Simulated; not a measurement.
# O4Br2Cd2Bi2, PBE: a self-consistent calculation at fixed positions

Program: an electronic-structure code (development build), plane waves with its own PAW datasets. The cell is a known structure type with other elements put in, at an estimated volume. It was generated, and needn't be a real material.

## Input

Lengths are in Å, energies in eV and positions fractional. Keys for the starting density, mixing and convergence are left out.

```yaml
crystal:
  lattice:
    - [7.704367, 0.0, 0.0]
    - [0.0, 4.203296, 0.0]
    - [-1.229665, 0.0, 6.028349]
  atoms:
    - { symbol: O, position: [0.864, 0.25, 0.513] }
    - { symbol: O, position: [0.136, 0.75, 0.487] }
    - { symbol: O, position: [0.4, 0.25, 0.555] }
    - { symbol: O, position: [0.6, 0.75, 0.445] }
    - { symbol: Br, position: [0.8182, 0.75, 0.036] }
    - { symbol: Br, position: [0.1818, 0.25, 0.964] }
    - { symbol: Cd, position: [0.9092, 0.75, 0.6637] }
    - { symbol: Cd, position: [0.0908, 0.25, 0.3363] }
    - { symbol: Bi, position: [0.5954, 0.25, 0.3101] }
    - { symbol: Bi, position: [0.4046, 0.75, 0.6899] }
kpoints:
  mp_grid: { grid: [3, 4, 3], shift: [0.5, 0.5, 0.0] }
magnetization:
  spin_polarized: false
scf:
  occupations: { method: cold, width: 0.2568 }
  lower_state_search: "off"
hamiltonian:
  pseudopotentials: { kind: paw }
  xc: pbe
basis:
  ecutwfc: 420
```

## Result

- Free energy: -49138.9728 eV per cell, -4913.8973 eV per atom (its zero depends on the PAW datasets)
- Energy extrapolated to zero smearing: -49138.9728 eV per cell
- Valence electrons: 108
- k-points at the start of the run: 10
- Spin: not polarised

Electrons near each atom are the smooth valence density's integral over a sphere (radii in Å: O 0.95, Br 1.40, Cd 1.40, Bi 1.40). The spheres may overlap, only waves up to 11 Å⁻¹ are summed, and the values aren't ionic charges.

| Atom | Electrons |
|---|---|
| O 1 | 5.62 |
| O 2 | 5.62 |
| O 3 | 5.64 |
| O 4 | 5.64 |
| Br 5 | 6.13 |
| Br 6 | 6.13 |
| Cd 7 | 18.71 |
| Cd 8 | 18.71 |
| Bi 9 | 12.71 |
| Bi 10 | 12.71 |

Long-wave Fourier components of the smooth valence density, as the integral over the cell of the density times exp(-iG·r), in electrons:

| h k l | d, Å | Re | Im |
|---|---|---|---|
| 1 0 0 | 7.549 | 12.8 | 0.00 |
| 0 0 1 | 6.028 | -38.3 | 0.00 |
| 1 0 -1 | 5.250 | -2.36 | 0.00 |
| 1 0 1 | 4.309 | -3.50 | 0.00 |
| 2 0 0 | 3.775 | 16.1 | 0.00 |
| 1 1 0 | 3.672 | -11.1 | 0.00 |
| 1 -1 0 | 3.672 | 11.1 | 0.00 |
| 2 0 -1 | 3.532 | 26.5 | 0.00 |
| 0 1 1 | 3.448 | -35.9 | 0.00 |
| 0 1 -1 | 3.448 | 35.9 | 0.00 |
| 1 1 -1 | 3.281 | 5.37 | 0.00 |
| 1 -1 -1 | 3.281 | -5.37 | 0.00 |
| 1 0 -2 | 3.014 | -5.55 | 0.00 |
| 0 0 2 | 3.014 | -3.10 | 0.00 |

This state isn't known to be the ground state.
